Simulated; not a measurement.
# Bi2Se4Tl2, r2SCAN: a self-consistent calculation at fixed positions

Program: an electronic-structure code (development build), plane waves with its own PAW datasets. The cell is disordered. It was generated, and needn't be a real material.

## Input

Lengths are in Å, energies in eV and positions fractional. Keys for the starting density, mixing and convergence are left out.

```yaml
crystal:
  lattice:
    - [6.241039, 0.057785, 1.049124]
    - [0.25169, 6.733012, 0.198043]
    - [-0.333172, -0.656565, 6.402352]
  atoms:
    - { symbol: Bi, position: [0.640376, 0.421796, 0.794346] }
    - { symbol: Bi, position: [0.986923, 0.24269, 0.131136] }
    - { symbol: Se, position: [0.091842, 0.175796, 0.615226] }
    - { symbol: Se, position: [0.108763, 0.639225, 0.885704] }
    - { symbol: Se, position: [0.422382, 0.950858, 0.008421] }
    - { symbol: Se, position: [0.997023, 0.656638, 0.433398] }
    - { symbol: Tl, position: [0.499227, 0.527079, 0.317043] }
    - { symbol: Tl, position: [0.620049, 0.006426, 0.453534] }
kpoints:
  mp_grid: { grid: [3, 3, 3], shift: [0.5, 0.0, 0.0] }
magnetization:
  spin_polarized: false
scf:
  occupations: { method: fermi_dirac }
  lower_state_search: "off"
hamiltonian:
  pseudopotentials: { kind: paw }
  xc: r2scan
basis:
  ecutwfc: 500
```

## Result

- Free energy: -69649.7694 eV per cell, -8706.2212 eV per atom (its zero depends on the PAW datasets)
- Energy extrapolated to zero smearing: -69649.6824 eV per cell
- Valence electrons: 120
- k-points at the start of the run: 14
- Spin: not polarised

Electrons near each atom are the smooth valence density's integral over a sphere (radii in Å: Bi 1.40, Se 1.40, Tl 1.40). The spheres may overlap, only waves up to 11 Å⁻¹ are summed, and the values aren't ionic charges.

| Atom | Electrons |
|---|---|
| Bi 1 | 12.57 |
| Bi 2 | 12.52 |
| Se 3 | 14.72 |
| Se 4 | 14.60 |
| Se 5 | 14.70 |
| Se 6 | 14.70 |
| Tl 7 | 11.16 |
| Tl 8 | 11.16 |

Long-wave Fourier components of the smooth valence density, as the integral over the cell of the density times exp(-iG·r), in electrons:

| h k l | d, Å | Re | Im |
|---|---|---|---|
| 0 1 0 | 6.710 | -7.42 | -2.55 |
| 0 0 1 | 6.383 | -1.75 | 2.24 |
| 1 0 0 | 6.277 | 10.7 | -5.44 |
| 0 1 -1 | 4.823 | -3.50 | 4.53 |
| 1 0 1 | 4.763 | -4.02 | -5.26 |
| 1 1 0 | 4.727 | -4.36 | -8.41 |
| 1 -1 0 | 4.453 | -17.8 | -1.41 |
| 0 1 1 | 4.448 | 5.24 | -1.45 |
| 1 0 -1 | 4.234 | -13.1 | -15.7 |
| 1 -1 1 | 3.912 | -8.08 | -2.39 |
| 1 1 1 | 3.857 | 4.88 | -8.41 |
| 1 1 -1 | 3.743 | 3.49 | -16.3 |
| 1 -1 -1 | 3.438 | -30.3 | -0.05 |
| 0 2 0 | 3.355 | 7.20 | -21.3 |

This state isn't known to be the ground state.
